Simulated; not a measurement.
# N4Al4, r2SCAN: a self-consistent calculation at fixed positions

Program: an electronic-structure code (development build), plane waves with its own PAW datasets. The cell is disordered. It was generated, and needn't be a real material.

## Input

Lengths are in Å, energies in eV and positions fractional. Keys for the starting density, mixing and convergence are left out.

```yaml
crystal:
  lattice:
    - [4.750687, -0.165107, 0.988941]
    - [-0.575594, 4.647417, -0.078087]
    - [0.561544, 0.109176, 4.272987]
  atoms:
    - { symbol: "N", position: [0.459658, 0.039473, 0.470667] }
    - { symbol: "N", position: [0.185872, 0.489801, 0.28517] }
    - { symbol: "N", position: [0.338759, 0.346843, 0.742326] }
    - { symbol: "N", position: [0.970785, 0.15099, 0.735272] }
    - { symbol: Al, position: [0.942351, 0.034922, 0.246032] }
    - { symbol: Al, position: [0.089546, 0.713309, 0.751763] }
    - { symbol: Al, position: [0.63458, 0.378075, 0.081631] }
    - { symbol: Al, position: [0.530592, 0.86066, 0.943699] }
kpoints:
  mp_grid: { grid: [4, 4, 5], shift: [0.0, 0.0, 0.5] }
magnetization:
  spin_polarized: false
scf:
  occupations: { method: fermi_dirac }
  lower_state_search: "off"
hamiltonian:
  pseudopotentials: { kind: paw }
  xc: r2scan
basis:
  ecutwfc: 500
```

## Result

- Free energy: -3693.4862 eV per cell, -461.6858 eV per atom (its zero depends on the PAW datasets)
- Energy extrapolated to zero smearing: -3693.4366 eV per cell
- Valence electrons: 32
- k-points at the start of the run: 42
- Spin: not polarised

Electrons near each atom are the smooth valence density's integral over a sphere (radii in Å: N 1.02, Al 1.40). The spheres may overlap, only waves up to 11 Å⁻¹ are summed, and the values aren't ionic charges.

| Atom | Electrons |
|---|---|
| N 1 | 4.72 |
| N 2 | 4.62 |
| N 3 | 4.52 |
| N 4 | 4.75 |
| Al 5 | 2.17 |
| Al 6 | 2.36 |
| Al 7 | 2.37 |
| Al 8 | 2.28 |

Long-wave Fourier components of the smooth valence density, as its integral over the cell times exp(-iG·r), in electrons:

| h k l | d, Å | Re | Im |
|---|---|---|---|
| 0 1 0 | 4.620 | 0.79 | -6.91 |
| 1 0 0 | 4.524 | -0.29 | -6.64 |
| 0 0 1 | 4.067 | -3.16 | 3.15 |
| 1 0 1 | 3.694 | 1.59 | 3.49 |
| 1 -1 0 | 3.535 | 0.40 | 5.09 |
| 0 1 1 | 3.127 | 1.64 | 3.95 |
| 1 -1 1 | 3.022 | 2.71 | 6.09 |
| 1 1 0 | 2.996 | -3.06 | 3.89 |
| 0 1 -1 | 2.983 | -6.76 | -1.11 |
| 1 1 1 | 2.765 | 5.21 | 2.09 |
| 1 0 -1 | 2.623 | 2.98 | 0.87 |
| 1 -1 -1 | 2.415 | 2.71 | -4.79 |
| 2 0 1 | 2.332 | -6.86 | 1.59 |
| 0 2 0 | 2.310 | 3.20 | -1.11 |

This state isn't known to be the ground state.
